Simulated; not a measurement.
# Rb4Tl6, a composed functional: a self-consistent calculation at fixed positions

Program: an electronic-structure code (development build), plane waves with its own PAW datasets. The cell is a known structure type with other elements put in, at an estimated volume. It was generated, and needn't be a real material.

## Input

Lengths are in Å, energies in eV and positions fractional. Keys for the starting density, mixing and convergence are left out.

```yaml
crystal:
  lattice:
    - [4.042478, 5.587223, 0.0]
    - [4.042478, -5.587223, 0.0]
    - [0.0, 0.0, -8.209482]
  atoms:
    - { symbol: Rb, position: [0.0982, 0.9018, 0.0481] }
    - { symbol: Rb, position: [0.9018, 0.0982, 0.5481] }
    - { symbol: Tl, position: [0.7883, 0.2117, 0.0] }
    - { symbol: Tl, position: [0.2117, 0.7883, 0.5] }
    - { symbol: Tl, position: [0.0736, 0.4014, 0.1727] }
    - { symbol: Tl, position: [0.9264, 0.5986, 0.6727] }
    - { symbol: Tl, position: [0.5986, 0.9264, 0.1727] }
    - { symbol: Tl, position: [0.4014, 0.0736, 0.6727] }
    - { symbol: Rb, position: [0.5777, 0.4223, 0.3295] }
    - { symbol: Rb, position: [0.4223, 0.5777, 0.8295] }
kpoints:
  mp_grid: { grid: [3, 3, 3], shift: [0.5, 0.5, 0.0] }
magnetization:
  spin_polarized: false
scf:
  occupations: { method: fermi_dirac, width: 0.0605 }
  lower_state_search: "off"
hamiltonian:
  pseudopotentials: { kind: paw }
  xc: { exchange: r2scan, correlation: pbe }
basis:
  ecutwfc: 500
```

## Result

- Free energy: -81846.4920 eV per cell, -8184.6492 eV per atom (its zero depends on the PAW datasets)
- Energy extrapolated to zero smearing: -81846.4527 eV per cell
- Valence electrons: 114
- k-points at the start of the run: 8
- Spin: not polarised

Electrons near each atom are the smooth valence density's integral over a sphere (radii in Å: Rb 1.40, Tl 1.40). The spheres may overlap, only waves up to 11 Å⁻¹ are summed, and the values aren't ionic charges.

| Atom | Electrons |
|---|---|
| Rb 1 | 7.50 |
| Rb 2 | 7.50 |
| Tl 3 | 11.61 |
| Tl 4 | 11.61 |
| Tl 5 | 11.43 |
| Tl 6 | 11.43 |
| Tl 7 | 11.43 |
| Tl 8 | 11.43 |
| Rb 9 | 7.49 |
| Rb 10 | 7.49 |

Long-wave Fourier components of the smooth valence density, as its integral over the cell times exp(-iG·r), in electrons:

| h k l | d, Å | Re | Im |
|---|---|---|---|
| 0 1 0 | 6.550 | 6.18 | 0.00 |
| 1 0 0 | 6.550 | 6.18 | 0.00 |
| 1 -1 0 | 5.587 | -26.7 | 0.00 |
| 0 1 1 | 5.120 | -5.49 | -11.1 |
| 0 1 -1 | 5.120 | 5.49 | -11.1 |
| 1 0 1 | 5.120 | 5.49 | 11.1 |
| 1 0 -1 | 5.120 | -5.49 | 11.1 |
| 1 -1 1 | 4.619 | 18.0 | 18.9 |
| 1 -1 -1 | 4.619 | -18.0 | 18.9 |
| 0 0 2 | 4.105 | 0.81 | -26.7 |
| 1 1 0 | 4.043 | 5.07 | 0.00 |
| 0 1 2 | 3.478 | 14.4 | -12.9 |
| 0 1 -2 | 3.478 | 14.4 | 12.9 |
| 1 0 2 | 3.478 | 14.4 | -12.9 |

This state isn't known to be the ground state.
